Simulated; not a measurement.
# AgS9Cu6, r2SCAN: a self-consistent calculation at fixed positions

Program: an electronic-structure code (development build), plane waves with its own PAW datasets. The cell is a known structure type with other elements put in, at an estimated volume. It was generated, and needn't be a real material.

## Input

Lengths are in Å, energies in eV and positions fractional. Keys for the starting density, mixing and convergence are left out.

```yaml
crystal:
  lattice:
    - [0.0, 3.643352, 0.0]
    - [6.236085, -1.821676, 0.0]
    - [1.732712, 0.0, -13.161223]
  atoms:
    - { symbol: Ag, position: [0.5, 0.0, 0.5] }
    - { symbol: S, position: [0.0882, 0.1764, 0.7712] }
    - { symbol: S, position: [0.9118, 0.8236, 0.2288] }
    - { symbol: S, position: [0.2108, 0.4216, 0.1256] }
    - { symbol: S, position: [0.7892, 0.5784, 0.8744] }
    - { symbol: Cu, position: [0.4475, 0.895, 0.8124] }
    - { symbol: Cu, position: [0.5525, 0.105, 0.1876] }
    - { symbol: Cu, position: [0.1511, 0.3022, 0.932] }
    - { symbol: Cu, position: [0.8489, 0.6978, 0.068] }
    - { symbol: S, position: [0.1388, 0.2776, 0.5374] }
    - { symbol: S, position: [0.8612, 0.7224, 0.4626] }
    - { symbol: S, position: [0.5, 0.0, 0.0] }
    - { symbol: Cu, position: [0.2496, 0.4992, 0.3778] }
    - { symbol: Cu, position: [0.7504, 0.5008, 0.6222] }
    - { symbol: S, position: [0.3872, 0.7744, 0.6529] }
    - { symbol: S, position: [0.6128, 0.2256, 0.3471] }
kpoints:
  mp_grid: { grid: [5, 3, 2], shift: [0.5, 0.0, 0.5] }
magnetization:
  spin_polarized: false
scf:
  occupations: { method: fermi_dirac }
  lower_state_search: "off"
hamiltonian:
  pseudopotentials: { kind: paw }
  xc: r2scan
basis:
  ecutwfc: 500
```

## Result

- Free energy: -55540.5105 eV per cell, -3471.2819 eV per atom (its zero depends on the PAW datasets)
- Energy extrapolated to zero smearing: -55540.2983 eV per cell
- Valence electrons: 187
- k-points at the start of the run: 15
- Spin: not polarised

Electrons near each atom are the smooth valence density's integral over a sphere (radii in Å: Ag 1.40, S 1.32, Cu 1.40). The spheres may overlap, only waves up to 11 Å⁻¹ are summed, and the values aren't ionic charges.

| Atom | Electrons |
|---|---|
| Ag 1 | 18.32 |
| S 2 | 5.11 |
| S 3 | 5.11 |
| S 4 | 5.09 |
| S 5 | 5.09 |
| Cu 6 | 18.25 |
| Cu 7 | 18.25 |
| Cu 8 | 18.21 |
| Cu 9 | 18.21 |
| S 10 | 5.19 |
| S 11 | 5.19 |
| S 12 | 5.11 |
| Cu 13 | 18.21 |
| Cu 14 | 18.21 |
| S 15 | 5.29 |
| S 16 | 5.29 |

Long-wave Fourier components of the smooth valence density, as its integral over the cell times exp(-iG·r), in electrons:

| h k l | d, Å | Re | Im |
|---|---|---|---|
| 0 0 1 | 13.161 | 0.50 | 0.00 |
| 0 0 2 | 6.581 | 17.3 | 0.00 |
| 0 1 0 | 6.183 | -1.30 | 0.00 |
| 0 1 1 | 5.900 | 2.30 | 0.00 |
| 0 1 -1 | 5.335 | 15.2 | 0.00 |
| 0 1 2 | 4.832 | -0.61 | 0.00 |
| 0 0 3 | 4.387 | -17.6 | 0.00 |
| 0 1 -2 | 4.238 | -23.7 | 0.00 |
| 0 1 3 | 3.821 | -22.2 | 0.00 |
| 1 0 0 | 3.495 | -21.8 | 0.00 |
| 1 -1 0 | 3.495 | -21.8 | 0.00 |
| 1 0 1 | 3.409 | 17.8 | 0.00 |
| 1 -1 -1 | 3.409 | 17.8 | 0.00 |
| 0 1 -3 | 3.376 | -81.0 | 0.00 |

This state isn't known to be the ground state.
